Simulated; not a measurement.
# Cu2O4Cr2, PBE +U: a self-consistent calculation at fixed positions

Program: an electronic-structure code (development build), plane waves with its own PAW datasets. The cell is strained, with displaced atoms. It was generated, and needn't be a real material.

## Input

Lengths are in Å, energies in eV and positions fractional. Keys for the starting density, mixing and convergence are left out.

```yaml
crystal:
  lattice:
    - [2.952672, 0.001267, 0.004707]
    - [-1.475239, 2.558625, -0.00903]
    - [0.018044, -0.029549, 11.318447]
  atoms:
    - { symbol: Cu, position: [0.300608, 0.646702, 0.249155] }
    - { symbol: Cu, position: [0.648986, 0.328921, 0.753862] }
    - { symbol: O, position: [0.348885, 0.69171, 0.089948] }
    - { symbol: O, position: [0.65918, 0.300709, 0.590911] }
    - { symbol: O, position: [0.332057, 0.671174, 0.418216] }
    - { symbol: O, position: [0.638187, 0.337976, 0.911684] }
    - { symbol: Cr, position: [0.006979, 0.027032, 0.994406] }
    - { symbol: Cr, position: [0.003567, 0.004442, 0.500711] }
kpoints:
  mp_grid: { grid: [7, 7, 2], shift: [0.5, 0.5, 0.5] }
magnetization:
  spin_polarized: true
scf:
  occupations: { method: cold, width: 0.0104 }
hamiltonian:
  pseudopotentials: { kind: paw }
  xc: pbe
  hubbard:
    projectors: all-electron-ortho-atomic
    sites:
      - { species: Cr, l: d, u_eff: 3.21 }
      - { species: Cu, l: d, u_eff: 3.53 }
basis:
  ecutwfc: 420
```

## Result

- Free energy: -22272.0314 eV per cell, -2784.0039 eV per atom (its zero depends on the PAW datasets)
- Energy extrapolated to zero smearing: -22272.0314 eV per cell
- Valence electrons: 90
- k-points at the start of the run: 49
- Spin: collinear
- Total spin moment of the cell: about 0.0 μB

Electrons near each atom are the smooth valence density's integral over a sphere (radii in Å: Cu 1.40, O 0.95, Cr 1.40). The spheres may overlap, only waves up to 11 Å⁻¹ are summed, and the values aren't ionic charges. The spin moments are the program's own, from other spheres that don't overlap.

| Atom | Electrons | Spin moment, μB |
|---|---|---|
| Cu 1 | 18.93 | 0.01 |
| Cu 2 | 19.14 | 0.00 |
| O 3 | 5.78 | 0.03 |
| O 4 | 5.80 | -0.03 |
| O 5 | 5.81 | -0.02 |
| O 6 | 5.86 | 0.02 |
| Cr 7 | 14.23 | -2.35 |
| Cr 8 | 14.31 | 2.40 |

Long-wave Fourier components of the smooth valence density, as its integral over the cell times exp(-iG·r), in electrons:

| h k l | d, Å | Re | Im |
|---|---|---|---|
| 0 0 1 | 11.318 | 0.43 | 0.76 |
| 0 0 2 | 5.659 | -0.54 | 1.02 |
| 0 0 3 | 3.773 | -1.99 | 1.24 |
| 0 0 4 | 2.830 | 36.0 | 0.67 |
| 0 1 0 | 2.559 | -4.65 | -2.70 |
| 1 0 0 | 2.559 | -4.56 | -2.80 |
| 1 -1 0 | 2.557 | -4.84 | -0.19 |
| 0 1 -1 | 2.499 | -30.2 | -2.96 |
| 1 -1 1 | 2.497 | 30.6 | 2.40 |
| 1 0 1 | 2.496 | -30.7 | -3.61 |
| 1 0 -1 | 2.495 | 29.1 | 3.77 |
| 0 1 1 | 2.493 | 29.0 | 0.94 |
| 1 -1 -1 | 2.491 | -28.9 | -2.39 |
| 0 1 -2 | 2.337 | 25.6 | 0.53 |

This state isn't known to be the ground state.
